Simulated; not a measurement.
# Te8Os4, PBE: a self-consistent calculation at fixed positions

Program: an electronic-structure code (development build), plane waves with its own PAW datasets. The cell is strained, with displaced atoms. It was generated, and needn't be a real material.

## Input

Lengths are in Å, energies in eV and positions fractional. Keys for the starting density, mixing and convergence are left out.

```yaml
crystal:
  lattice:
    - [6.556151, -0.044565, 0.031589]
    - [-0.044565, 6.388747, -0.011818]
    - [0.031589, -0.011818, 6.469725]
  atoms:
    - { symbol: Te, position: [0.363461, 0.389466, 0.391673] }
    - { symbol: Te, position: [0.120477, 0.625295, 0.888003] }
    - { symbol: Te, position: [0.862232, 0.154445, 0.625205] }
    - { symbol: Te, position: [0.62917, 0.866687, 0.114927] }
    - { symbol: Te, position: [0.645756, 0.648221, 0.610881] }
    - { symbol: Te, position: [0.882342, 0.393916, 0.137917] }
    - { symbol: Te, position: [0.134656, 0.866902, 0.377283] }
    - { symbol: Te, position: [0.389861, 0.13185, 0.866314] }
    - { symbol: Os, position: [0.976425, 0.999207, 0.986004] }
    - { symbol: Os, position: [0.500512, 0.971961, 0.491463] }
    - { symbol: Os, position: [0.486181, 0.500115, 0.001003] }
    - { symbol: Os, position: [0.006714, 0.494168, 0.503579] }
kpoints:
  mp_grid: { grid: [3, 3, 3], shift: [0.5, 0.5, 0.5] }
magnetization:
  spin_polarized: false
scf:
  occupations: { method: fermi_dirac }
  lower_state_search: "off"
hamiltonian:
  pseudopotentials: { kind: paw }
  xc: pbe
basis:
  ecutwfc: 420
```

## Result

- Free energy: -101376.4370 eV per cell, -8448.0364 eV per atom (its zero depends on the PAW datasets)
- Energy extrapolated to zero smearing: -101376.4199 eV per cell
- Valence electrons: 192
- k-points at the start of the run: 14
- Spin: not polarised

Electrons near each atom are the smooth valence density's integral over a sphere (radii in Å: Te 1.40, Os 1.40). The spheres may overlap, only waves up to 11 Å⁻¹ are summed, and the values aren't ionic charges.

| Atom | Electrons |
|---|---|
| Te 1 | 14.21 |
| Te 2 | 14.25 |
| Te 3 | 14.25 |
| Te 4 | 14.29 |
| Te 5 | 14.30 |
| Te 6 | 14.23 |
| Te 7 | 14.19 |
| Te 8 | 14.20 |
| Os 9 | 14.86 |
| Os 10 | 15.03 |
| Os 11 | 14.90 |
| Os 12 | 15.18 |

Long-wave Fourier components of the smooth valence density, as its integral over the cell times exp(-iG·r), in electrons:

| h k l | d, Å | Re | Im |
|---|---|---|---|
| 1 0 0 | 6.555 | 0.63 | 2.00 |
| 0 0 1 | 6.470 | -1.96 | 0.60 |
| 0 1 0 | 6.388 | -3.98 | 4.46 |
| 1 0 1 | 4.627 | -1.44 | 1.13 |
| 1 -1 0 | 4.607 | -4.28 | 6.68 |
| 1 0 -1 | 4.583 | 2.18 | 1.64 |
| 0 1 -1 | 4.554 | -2.57 | -3.14 |
| 1 1 0 | 4.544 | -5.38 | 1.46 |
| 0 1 1 | 4.537 | 4.88 | 3.16 |
| 1 -1 1 | 3.769 | 15.5 | -0.83 |
| 1 -1 -1 | 3.736 | 13.6 | -1.93 |
| 1 1 1 | 3.726 | 10.8 | 6.66 |
| 1 1 -1 | 3.711 | 15.6 | 7.49 |
| 2 0 0 | 3.278 | 35.2 | 3.79 |

This state isn't known to be the ground state.
